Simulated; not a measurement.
# Zr4CuSi4, RPBE: a self-consistent calculation at fixed positions

Program: an electronic-structure code (development build), plane waves with its own PAW datasets. The cell is a known structure type with other elements put in, at an estimated volume. It was generated, and needn't be a real material.

## Input

Lengths are in Å, energies in eV and positions fractional. Keys for the starting density, mixing and convergence are left out.

```yaml
crystal:
  lattice:
    - [0.0, 3.682462, 0.0]
    - [4.760204, -1.841231, 0.0]
    - [-1.866086, 1.841231, -7.989689]
  atoms:
    - { symbol: Zr, position: [0.10824, 0.83548, 0.619] }
    - { symbol: Zr, position: [0.89176, 0.16452, 0.381] }
    - { symbol: Zr, position: [0.75394, 0.34985, 0.84197] }
    - { symbol: Zr, position: [0.24606, 0.65015, 0.15803] }
    - { symbol: Cu, position: [0.0, 0.0, 0.0] }
    - { symbol: Si, position: [0.384, 0.3815, 0.6135] }
    - { symbol: Si, position: [0.616, 0.6185, 0.3865] }
    - { symbol: Si, position: [0.4622, 0.7747, 0.8503] }
    - { symbol: Si, position: [0.5378, 0.2253, 0.1497] }
kpoints:
  mp_grid: { grid: [5, 4, 3], shift: [0.0, 0.0, 0.0] }
magnetization:
  spin_polarized: false
scf:
  occupations: { method: fermi_dirac }
  lower_state_search: "off"
hamiltonian:
  pseudopotentials: { kind: paw }
  xc: rpbe
basis:
  ecutwfc: 420
```

## Result

- Free energy: -25955.2769 eV per cell, -2883.9197 eV per atom (its zero depends on the PAW datasets)
- Energy extrapolated to zero smearing: -25955.2150 eV per cell
- Valence electrons: 83
- k-points at the start of the run: 31
- Spin: not polarised

Electrons near each atom are the smooth valence density's integral over a sphere (radii in Å: Zr 1.40, Cu 1.40, Si 1.40). The spheres may overlap, only waves up to 11 Å⁻¹ are summed, and the values aren't ionic charges.

| Atom | Electrons |
|---|---|
| Zr 1 | 10.29 |
| Zr 2 | 10.29 |
| Zr 3 | 10.26 |
| Zr 4 | 10.26 |
| Cu 5 | 19.10 |
| Si 6 | 3.97 |
| Si 7 | 3.97 |
| Si 8 | 3.95 |
| Si 9 | 3.95 |

Long-wave Fourier components of the smooth valence density, as its integral over the cell times exp(-iG·r), in electrons:

| h k l | d, Å | Re | Im |
|---|---|---|---|
| 0 0 1 | 7.990 | 13.1 | 0.00 |
| 0 1 0 | 4.635 | 12.7 | 0.00 |
| 0 1 -1 | 4.476 | 7.76 | 0.00 |
| 0 0 2 | 3.995 | 10.3 | 0.00 |
| 0 1 1 | 3.664 | 7.90 | 0.00 |
| 0 1 -2 | 3.437 | 1.68 | 0.00 |
| 1 0 0 | 3.405 | 21.2 | 0.00 |
| 1 -1 1 | 3.405 | 21.2 | 0.00 |
| 1 0 1 | 3.290 | 4.14 | 0.00 |
| 1 -1 0 | 3.290 | 4.15 | 0.00 |
| 1 0 -1 | 2.996 | 11.4 | 0.00 |
| 1 -1 2 | 2.996 | 11.4 | 0.00 |
| 1 0 2 | 2.775 | -2.43 | 0.00 |
| 1 -1 -1 | 2.775 | -2.43 | 0.00 |

This state isn't known to be the ground state.
